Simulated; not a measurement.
# Li, r2SCAN: a self-consistent calculation at fixed positions

Program: an electronic-structure code (development build), plane waves with its own PAW datasets. The system is an isolated atom, molecule or cluster in a periodic box.

## Input

Lengths are in Å, energies in eV and positions fractional. Keys for the starting density, mixing and convergence are left out.

```yaml
crystal:
  lattice:
    - [9.781013, 0.0, 0.0]
    - [0.0, 9.781013, 0.0]
    - [0.0, 0.0, 9.781013]
  atoms:
    - { symbol: Li, position: [0.5, 0.5, 0.5], spin: 1.0 }
kpoints:
  mp_grid: { grid: [1, 1, 1], shift: [0.0, 0.0, 0.0] }
magnetization:
  spin_polarized: true
scf:
  occupations: { method: fermi_dirac, width: 0.0138 }
hamiltonian:
  pseudopotentials: { kind: paw }
  xc: r2scan
basis:
  ecutwfc: 500
```

## Result

- Free energy: -203.5823 eV per cell, -203.5823 eV per atom (its zero depends on the PAW datasets)
- Energy extrapolated to zero smearing: -203.5823 eV per cell
- Valence electrons: 3
- k-points at the start of the run: 1
- Spin: collinear
- Total spin moment of the cell: about 1.0 μB

Electrons near each atom are the smooth valence density's integral over a sphere (radii in Å: Li 1.40). The spheres may overlap, only waves up to 11 Å⁻¹ are summed, and the values aren't ionic charges. The spin moments are the program's own, from other spheres that don't overlap.

| Atom | Electrons | Spin moment, μB |
|---|---|---|
| Li 1 | 2.21 | 0.98 |

Long-wave Fourier components of the smooth valence density, as its integral over the cell times exp(-iG·r), in electrons:

| h k l | d, Å | Re | Im |
|---|---|---|---|
| 0 0 1 | 9.781 | -2.68 | 0.00 |
| 0 1 0 | 9.781 | -2.68 | 0.00 |
| 1 0 0 | 9.781 | -2.68 | 0.00 |
| 0 1 1 | 6.916 | 2.46 | 0.00 |
| 0 1 -1 | 6.916 | 2.46 | 0.00 |
| 1 0 1 | 6.916 | 2.46 | 0.00 |
| 1 0 -1 | 6.916 | 2.46 | 0.00 |
| 1 1 0 | 6.916 | 2.46 | 0.00 |
| 1 -1 0 | 6.916 | 2.46 | 0.00 |
| 1 1 1 | 5.647 | -2.30 | 0.00 |
| 1 1 -1 | 5.647 | -2.30 | 0.00 |
| 1 -1 1 | 5.647 | -2.30 | 0.00 |
| 1 -1 -1 | 5.647 | -2.30 | 0.00 |
| 0 0 2 | 4.891 | 2.18 | 0.00 |

This state isn't known to be the ground state.
